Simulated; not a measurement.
# BaSi2O5Cu, PBE0: a self-consistent calculation at fixed positions

Program: an electronic-structure code (development build), plane waves with its own PAW datasets. The cell is a known structure type with other elements put in, at an estimated volume. It was generated, and needn't be a real material.

## Input

Lengths are in Å, energies in eV and positions fractional. Keys for the starting density, mixing and convergence are left out.

```yaml
crystal:
  lattice:
    - [3.475758, 4.912155, 0.0]
    - [3.475758, -4.912155, 0.0]
    - [0.455284, 0.0, -4.232246]
  atoms:
    - { symbol: Ba, position: [0.0, 0.0, 0.0] }
    - { symbol: Si, position: [0.4879, 0.8705, 0.6] }
    - { symbol: Si, position: [0.1295, 0.5121, 0.4] }
    - { symbol: O, position: [0.238, 0.762, 0.5] }
    - { symbol: O, position: [0.5411, 0.0853, 0.757] }
    - { symbol: O, position: [0.9147, 0.4589, 0.243] }
    - { symbol: O, position: [0.6666, 0.7608, 0.535] }
    - { symbol: O, position: [0.2392, 0.3334, 0.465] }
    - { symbol: Cu, position: [0.5898, 0.4102, 0.5] }
kpoints:
  mp_grid: { grid: [2, 2, 3], shift: [0, 0, 0] }
magnetization:
  spin_polarized: false
scf:
  occupations: { method: fermi_dirac }
hamiltonian:
  pseudopotentials: { kind: paw }
  xc: pbe0
total_charge: 2
basis:
  ecutwfc: 420
```

## Result

The hybrid ran on the mesh above. Its free energy and density were then corrected to a 3×3×4 mesh, by adding the change that a PBE run showed between the two meshes.

- Free energy: -16703.3365 eV per cell, -1855.9263 eV per atom (its zero depends on the PAW datasets)
- Valence electrons: 65
- k-points at the start of the run: 6
- Spin: not polarised

Electrons near each atom are the smooth valence density's integral over a sphere (radii in Å: Ba 1.40, Si 1.40, O 0.95, Cu 1.40). The spheres may overlap, only waves up to 11 Å⁻¹ are summed, and the values aren't ionic charges.

| Atom | Electrons |
|---|---|
| Ba 1 | 7.18 |
| Si 2 | 8.34 |
| Si 3 | 8.34 |
| O 4 | 6.10 |
| O 5 | 5.90 |
| O 6 | 5.90 |
| O 7 | 5.91 |
| O 8 | 5.91 |
| Cu 9 | 18.26 |

Long-wave Fourier components of the smooth valence density, as its integral over the cell times exp(-iG·r), in electrons:

| h k l | d, Å | Re | Im |
|---|---|---|---|
| 0 1 0 | 5.653 | -11.0 | -5.35 |
| 1 0 0 | 5.653 | -11.0 | 5.35 |
| 1 -1 0 | 4.912 | 3.44 | -10.0 |
| 0 0 1 | 4.232 | -28.9 | 0.00 |
| 0 1 1 | 3.540 | 18.2 | 12.7 |
| 1 0 1 | 3.540 | 18.2 | -12.7 |
| 1 1 0 | 3.456 | 6.96 | 0.00 |
| 0 1 -1 | 3.254 | 19.7 | -9.02 |
| 1 0 -1 | 3.254 | 19.7 | 9.02 |
| 1 -1 1 | 3.206 | -4.65 | 7.45 |
| 1 -1 -1 | 3.206 | -4.65 | 7.45 |
| 1 -2 0 | 2.959 | 4.75 | 14.1 |
| 2 -1 0 | 2.959 | 4.75 | 14.1 |
| 1 1 1 | 2.829 | -12.0 | 0.00 |

This state isn't known to be the ground state.
